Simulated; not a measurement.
# I2H2O2, r2SCAN: a self-consistent calculation at fixed positions

Program: an electronic-structure code (development build), plane waves with its own PAW datasets. The cell is a known structure type with other elements put in, at an estimated volume. It was generated, and needn't be a real material.

## Input

Lengths are in Å, energies in eV and positions fractional. Keys for the starting density, mixing and convergence are left out.

```yaml
crystal:
  lattice:
    - [3.662739, 0.0, 0.0]
    - [0.0, 3.662739, 0.0]
    - [0.0, 0.0, 8.404848]
  atoms:
    - { symbol: I, position: [0.25, 0.25, 0.649] }
    - { symbol: I, position: [0.75, 0.75, 0.351] }
    - { symbol: H, position: [0.25, 0.25, 0.206] }
    - { symbol: H, position: [0.75, 0.75, 0.794] }
    - { symbol: O, position: [0.75, 0.25, 0.0] }
    - { symbol: O, position: [0.25, 0.75, 0.0] }
kpoints:
  mp_grid: { grid: [5, 5, 2], shift: [0.0, 0.0, 0.0] }
magnetization:
  spin_polarized: false
scf:
  occupations: { method: fermi_dirac }
  lower_state_search: "off"
hamiltonian:
  pseudopotentials: { kind: paw }
  xc: r2scan
basis:
  ecutwfc: 500
```

## Result

- Free energy: -16208.4041 eV per cell, -2701.4007 eV per atom (its zero depends on the PAW datasets)
- Energy extrapolated to zero smearing: -16208.2954 eV per cell
- Valence electrons: 48
- k-points at the start of the run: 12
- Spin: not polarised

Electrons near each atom are the smooth valence density's integral over a sphere (radii in Å: I 1.40, H 0.66, O 0.95). The spheres may overlap, only waves up to 11 Å⁻¹ are summed, and the values aren't ionic charges.

| Atom | Electrons |
|---|---|
| I 1 | 14.85 |
| I 2 | 14.85 |
| H 3 | 0.34 |
| H 4 | 0.34 |
| O 5 | 5.11 |
| O 6 | 5.11 |

Long-wave Fourier components of the smooth valence density, as its integral over the cell times exp(-iG·r), in electrons:

| h k l | d, Å | Re | Im |
|---|---|---|---|
| 0 0 1 | 8.405 | -6.43 | 0.00 |
| 0 0 2 | 4.202 | 1.64 | 0.00 |
| 0 1 1 | 3.358 | 16.6 | 0.00 |
| 0 1 -1 | 3.358 | -16.6 | 0.00 |
| 1 0 1 | 3.358 | 16.6 | 0.00 |
| 1 0 -1 | 3.358 | -16.6 | 0.00 |
| 0 0 3 | 2.802 | 25.2 | 0.00 |
| 0 1 2 | 2.761 | -18.2 | 0.00 |
| 0 1 -2 | 2.761 | 18.2 | 0.00 |
| 1 0 2 | 2.761 | -18.2 | 0.00 |
| 1 0 -2 | 2.761 | 18.2 | 0.00 |
| 1 1 0 | 2.590 | -10.6 | 0.00 |
| 1 -1 0 | 2.590 | 10.6 | 0.00 |
| 1 1 1 | 2.475 | 17.1 | 0.00 |

This state isn't known to be the ground state.
